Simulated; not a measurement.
# O6PtNa2H6, PBE: a self-consistent calculation at fixed positions

Program: an electronic-structure code (development build), plane waves with its own PAW datasets. The cell is disordered. It was generated, and needn't be a real material.

## Input

Lengths are in Å, energies in eV and positions fractional. Keys for the starting density, mixing and convergence are left out.

```yaml
crystal:
  lattice:
    - [4.907001, -0.36186, 1.275757]
    - [0.063821, 6.950181, 0.324879]
    - [0.218552, 0.320073, 4.730964]
  atoms:
    - { symbol: O, position: [0.907213, 0.109945, 0.52921] }
    - { symbol: O, position: [0.778284, 0.971769, 0.991922] }
    - { symbol: O, position: [0.110426, 0.716289, 0.246387] }
    - { symbol: O, position: [0.999251, 0.631213, 0.668064] }
    - { symbol: O, position: [0.318017, 0.510376, 0.084047] }
    - { symbol: O, position: [0.814947, 0.878641, 0.37653] }
    - { symbol: Pt, position: [0.919261, 0.316183, 0.973562] }
    - { symbol: Na, position: [0.565353, 0.517278, 0.506136] }
    - { symbol: Na, position: [0.306575, 0.940391, 0.698345] }
    - { symbol: H, position: [0.147132, 0.371009, 0.400384] }
    - { symbol: H, position: [0.342784, 0.246231, 0.869793] }
    - { symbol: H, position: [0.784249, 0.666891, 0.00154] }
    - { symbol: H, position: [0.371209, 0.885604, 0.19054] }
    - { symbol: H, position: [0.469318, 0.302746, 0.073508] }
    - { symbol: H, position: [0.640087, 0.145182, 0.813874] }
kpoints:
  mp_grid: { grid: [4, 3, 4], shift: [0.0, 0.0, 0.5] }
magnetization:
  spin_polarized: false
scf:
  occupations: { method: fermi_dirac }
  lower_state_search: "off"
hamiltonian:
  pseudopotentials: { kind: paw }
  xc: pbe
basis:
  ecutwfc: 420
```

## Result

- Free energy: -18971.6102 eV per cell, -1264.7740 eV per atom (its zero depends on the PAW datasets)
- Energy extrapolated to zero smearing: -18971.5217 eV per cell
- Valence electrons: 78
- k-points at the start of the run: 24
- Spin: not polarised

Electrons near each atom are the smooth valence density's integral over a sphere (radii in Å: O 0.95, Pt 1.40, Na 1.40, H 0.66). The spheres may overlap, only waves up to 11 Å⁻¹ are summed, and the values aren't ionic charges.

| Atom | Electrons |
|---|---|
| O 1 | 5.28 |
| O 2 | 5.28 |
| O 3 | 5.24 |
| O 4 | 5.32 |
| O 5 | 5.33 |
| O 6 | 5.24 |
| Pt 7 | 16.52 |
| Na 8 | 8.21 |
| Na 9 | 8.20 |
| H 10 | 0.40 |
| H 11 | 0.55 |
| H 12 | 0.42 |
| H 13 | 0.43 |
| H 14 | 0.48 |
| H 15 | 0.46 |

Long-wave Fourier components of the smooth valence density, as its integral over the cell times exp(-iG·r), in electrons:

| h k l | d, Å | Re | Im |
|---|---|---|---|
| 0 1 0 | 6.886 | -3.88 | -1.22 |
| 1 0 0 | 4.846 | 16.2 | 7.15 |
| 0 0 1 | 4.502 | 4.40 | 4.10 |
| 1 -1 0 | 4.138 | -6.10 | 8.94 |
| 0 1 1 | 4.025 | 0.88 | -9.11 |
| 1 0 1 | 3.934 | 10.0 | 1.25 |
| 1 1 0 | 3.808 | 10.4 | -1.52 |
| 0 1 -1 | 3.555 | -8.39 | -17.2 |
| 1 1 1 | 3.486 | 8.52 | -5.12 |
| 0 2 0 | 3.443 | 7.71 | 7.03 |
| 1 -1 1 | 3.349 | -6.92 | 5.04 |
| 0 2 1 | 2.932 | -7.99 | 16.1 |
| 1 -2 0 | 2.931 | -14.7 | -1.56 |
| 1 0 -1 | 2.896 | 5.42 | 0.45 |

This state isn't known to be the ground state.
